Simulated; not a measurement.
# IrY, a composed functional: a self-consistent calculation at fixed positions

Program: an electronic-structure code (development build), plane waves with its own PAW datasets. The cell is a known structure type with other elements put in, at an estimated volume. It was generated, and needn't be a real material.

## Input

Lengths are in Å, energies in eV and positions fractional. Keys for the starting density, mixing and convergence are left out.

```yaml
crystal:
  lattice:
    - [3.420266, 0.0, 0.0]
    - [0.0, 3.420266, 0.0]
    - [0.0, 0.0, 3.420266]
  atoms:
    - { symbol: Ir, position: [0.0, 0.0, 0.0] }
    - { symbol: "Y", position: [0.5, 0.5, 0.5] }
kpoints:
  mp_grid: { grid: [5, 5, 5], shift: [0.5, 0.5, 0.5] }
magnetization:
  spin_polarized: false
scf:
  occupations: { method: fermi_dirac }
  lower_state_search: "off"
hamiltonian:
  pseudopotentials: { kind: paw }
  xc: { exchange: { rpw86: 0.89, b88: 0.11 }, correlation: pbe }
basis:
  ecutwfc: 420
```

## Result

- Free energy: -15893.9063 eV per cell, -7946.9532 eV per atom (its zero depends on the PAW datasets)
- Energy extrapolated to zero smearing: -15893.8593 eV per cell
- Valence electrons: 28
- k-points at the start of the run: 10
- Spin: not polarised

Electrons near each atom are the smooth valence density's integral over a sphere (radii in Å: Ir 1.40, Y 1.40). The spheres may overlap, only waves up to 11 Å⁻¹ are summed, and the values aren't ionic charges.

| Atom | Electrons |
|---|---|
| Ir 1 | 15.92 |
| Y 2 | 9.08 |

Long-wave Fourier components of the smooth valence density, as its integral over the cell times exp(-iG·r), in electrons:

| h k l | d, Å | Re | Im |
|---|---|---|---|
| 0 0 1 | 3.420 | 5.15 | 0.00 |
| 0 1 0 | 3.420 | 5.15 | 0.00 |
| 1 0 0 | 3.420 | 5.15 | 0.00 |
| 0 1 1 | 2.418 | 11.6 | 0.00 |
| 0 1 -1 | 2.418 | 11.6 | 0.00 |
| 1 0 1 | 2.418 | 11.6 | 0.00 |
| 1 0 -1 | 2.418 | 11.6 | 0.00 |
| 1 1 0 | 2.418 | 11.6 | 0.00 |
| 1 -1 0 | 2.418 | 11.6 | 0.00 |
| 1 1 1 | 1.975 | 2.69 | 0.00 |
| 1 1 -1 | 1.975 | 2.69 | 0.00 |
| 1 -1 1 | 1.975 | 2.69 | 0.00 |
| 1 -1 -1 | 1.975 | 2.69 | 0.00 |
| 0 0 2 | 1.710 | 5.95 | 0.00 |

This state isn't known to be the ground state.
